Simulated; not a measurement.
# BrLaO4Bi2, a composed functional: a self-consistent calculation at fixed positions

Program: an electronic-structure code (development build), plane waves with its own PAW datasets. The cell is a known structure type with other elements put in, at an estimated volume, with no exact symmetry. It was generated, and needn't be a real material.

## Input

Lengths are in Å, energies in eV and positions fractional. Keys for the starting density, mixing and convergence are left out.

```yaml
crystal:
  lattice:
    - [3.7797508, -0.01974285, 0.13477219]
    - [-0.01974285, 3.83523641, -0.03600558]
    - [0.31860445, -0.08511801, 9.39585451]
  atoms:
    - { symbol: Br, position: [0.981653, 0.011241, 0.492528] }
    - { symbol: La, position: [0.016291, 0.984412, 0.998641] }
    - { symbol: O, position: [0.502942, 0.978658, 0.857819] }
    - { symbol: O, position: [0.027915, 0.499936, 0.849822] }
    - { symbol: O, position: [0.47964, 0.990859, 0.144529] }
    - { symbol: O, position: [0.024975, 0.524904, 0.140116] }
    - { symbol: Bi, position: [0.527364, 0.504892, 0.729747] }
    - { symbol: Bi, position: [0.475902, 0.502348, 0.264332] }
kpoints:
  mp_grid: { grid: [5, 5, 2], shift: [0.5, 0.0, 0.0] }
magnetization:
  spin_polarized: false
scf:
  occupations: { method: fermi_dirac, width: 0.0174 }
  lower_state_search: "off"
hamiltonian:
  pseudopotentials: { kind: paw }
  xc: { exchange: r2scan, correlation: pbesol }
basis:
  ecutwfc: 500
```

## Result

- Free energy: -36210.7996 eV per cell, -4526.3500 eV per atom (its zero depends on the PAW datasets)
- Energy extrapolated to zero smearing: -36210.7996 eV per cell
- Valence electrons: 72
- k-points at the start of the run: 26
- Spin: not polarised

Electrons near each atom are the smooth valence density's integral over a sphere (radii in Å: Br 1.40, La 1.40, O 0.95, Bi 1.40). The spheres may overlap, only waves up to 11 Å⁻¹ are summed, and the values aren't ionic charges.

| Atom | Electrons |
|---|---|
| Br 1 | 6.14 |
| La 2 | 8.59 |
| O 3 | 5.82 |
| O 4 | 5.82 |
| O 5 | 5.82 |
| O 6 | 5.83 |
| Bi 7 | 12.74 |
| Bi 8 | 12.74 |

Long-wave Fourier components of the smooth valence density, as its integral over the cell times exp(-iG·r), in electrons:

| h k l | d, Å | Re | Im |
|---|---|---|---|
| 0 0 1 | 9.377 | 14.8 | -0.11 |
| 0 0 2 | 4.689 | -14.7 | -0.34 |
| 0 1 0 | 3.835 | -9.34 | 2.47 |
| 1 0 0 | 3.773 | -9.19 | -2.13 |
| 1 0 1 | 3.587 | 0.12 | -2.28 |
| 0 1 -1 | 3.572 | 3.61 | 2.25 |
| 0 1 1 | 3.527 | 3.89 | 1.41 |
| 1 0 -1 | 3.419 | 6.65 | -2.49 |
| 0 0 3 | 3.126 | -10.5 | -0.66 |
| 1 0 2 | 3.044 | 22.3 | 0.95 |
| 0 1 -2 | 2.995 | 22.1 | -1.46 |
| 0 1 2 | 2.943 | 22.3 | 0.51 |
| 1 0 -2 | 2.845 | 20.5 | -0.35 |
| 1 -1 0 | 2.702 | 2.50 | 1.00 |

This state isn't known to be the ground state.
